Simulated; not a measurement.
# ScAu, a composed functional: a self-consistent calculation at fixed positions

Program: an electronic-structure code (development build), plane waves with its own PAW datasets. The cell is strained, with displaced atoms. It was generated, and needn't be a real material.

## Input

Lengths are in Å, energies in eV and positions fractional. Keys for the starting density, mixing and convergence are left out.

```yaml
crystal:
  lattice:
    - [3.368024, -0.111188, 0.073634]
    - [-0.111188, 3.439648, 0.045364]
    - [0.073634, 0.045364, 3.341405]
  atoms:
    - { symbol: Sc, position: [0.573941, 0.532333, 0.567204] }
    - { symbol: Au, position: [0.04679, 0.01106, 0.94963] }
kpoints:
  mp_grid: { grid: [5, 5, 5], shift: [0.0, 0.5, 0.5] }
magnetization:
  spin_polarized: false
scf:
  occupations: { method: methfessel_paxton, width: 0.0431 }
  lower_state_search: "off"
hamiltonian:
  pseudopotentials: { kind: paw }
  xc: { exchange: { rpbe: 0.88, rpw86: 0.12 }, correlation: pbesol }
basis:
  ecutwfc: 420
```

## Result

- Free energy: -15333.9301 eV per cell, -7666.9650 eV per atom (its zero depends on the PAW datasets)
- Energy extrapolated to zero smearing: -15333.9300 eV per cell
- Valence electrons: 30
- k-points at the start of the run: 63
- Spin: not polarised

Electrons near each atom are the smooth valence density's integral over a sphere (radii in Å: Sc 1.40, Au 1.40). The spheres may overlap, only waves up to 11 Å⁻¹ are summed, and the values aren't ionic charges.

| Atom | Electrons |
|---|---|
| Sc 1 | 9.64 |
| Au 2 | 18.00 |

Long-wave Fourier components of the smooth valence density, as its integral over the cell times exp(-iG·r), in electrons:

| h k l | d, Å | Re | Im |
|---|---|---|---|
| 0 1 0 | 3.433 | 6.17 | 0.52 |
| 1 0 0 | 3.360 | 6.15 | -0.62 |
| 0 0 1 | 3.338 | 5.90 | 6.87 |
| 1 -1 0 | 2.485 | 14.4 | -3.50 |
| 0 1 1 | 2.429 | 13.2 | -0.72 |
| 1 0 1 | 2.424 | 12.5 | -3.76 |
| 0 1 -1 | 2.359 | 13.2 | -2.30 |
| 1 1 0 | 2.326 | 12.1 | -6.17 |
| 1 0 -1 | 2.316 | 12.1 | -5.23 |
| 1 -1 1 | 2.005 | 3.73 | 3.27 |
| 1 -1 -1 | 1.981 | 1.83 | -4.18 |
| 1 1 1 | 1.955 | 4.81 | 3.22 |
| 1 1 -1 | 1.864 | 1.16 | -2.94 |
| 0 2 0 | 1.716 | 8.08 | -1.97 |

This state isn't known to be the ground state.
